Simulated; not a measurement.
# HNb, PBE with spin-orbit coupling: a self-consistent calculation at fixed positions

Program: an electronic-structure code (development build), plane waves with its own PAW datasets. The cell is a crystal's, with a point defect. It was generated, and needn't be a real material.

## Input

Lengths are in Å, energies in eV and positions fractional. Keys for the starting density, mixing and convergence are left out.

```yaml
crystal:
  lattice:
    - [3.518075, 0.018361, 0.009962]
    - [-0.014796, 3.45611, -0.013009]
    - [-0.023369, -0.045974, 3.368192]
  atoms:
    - { symbol: H, position: [0.987636, 0.021055, 0.991911] }
    - { symbol: Nb, position: [0.541309, 0.501546, 0.512434], spin: 1, spin_axis: [-0.00694, -0.01365, 0.99988] }
kpoints:
  mp_grid: { grid: [5, 5, 5], shift: [0.0, 0.0, 0.0] }
magnetization:
  noncollinear: true
  spin_orbit: true
scf:
  occupations: { method: fermi_dirac }
hamiltonian:
  pseudopotentials: { kind: paw_fr }
  xc: pbe
basis:
  ecutwfc: 420
```

## Result

- Free energy: -4565.4151 eV per cell, -2282.7075 eV per atom (its zero depends on the PAW datasets)
- Energy extrapolated to zero smearing: -4565.3769 eV per cell
- Valence electrons: 14
- k-points at the start of the run: 125
- Spin: spinor wavefunctions, with every site's spin moment under 0.01 μB

Electrons near each atom are the smooth valence density's integral over a sphere (radii in Å: H 0.66, Nb 1.40). The spheres may overlap, only waves up to 11 Å⁻¹ are summed, and the values aren't ionic charges.

| Atom | Electrons |
|---|---|
| H 1 | 0.46 |
| Nb 2 | 10.78 |

Long-wave Fourier components of the smooth valence density, as its integral over the cell times exp(-iG·r), in electrons:

| h k l | d, Å | Re | Im |
|---|---|---|---|
| 1 0 0 | 3.518 | -6.82 | 2.08 |
| 0 1 0 | 3.456 | -6.96 | -0.03 |
| 0 0 1 | 3.368 | -6.74 | 0.63 |
| 1 1 0 | 2.466 | 5.55 | -1.42 |
| 1 -1 0 | 2.464 | 5.55 | -1.18 |
| 1 0 -1 | 2.438 | 5.54 | -0.91 |
| 0 1 -1 | 2.433 | 5.57 | 0.26 |
| 1 0 1 | 2.428 | 5.30 | -1.63 |
| 0 1 1 | 2.391 | 5.45 | -0.48 |
| 1 1 -1 | 2.005 | -3.31 | 0.67 |
| 1 -1 1 | 1.998 | -3.18 | 1.28 |
| 1 -1 -1 | 1.980 | -3.26 | 0.67 |
| 1 1 1 | 1.976 | -3.08 | 1.23 |
| 2 0 0 | 1.759 | 2.96 | -1.50 |

This state isn't known to be the ground state.
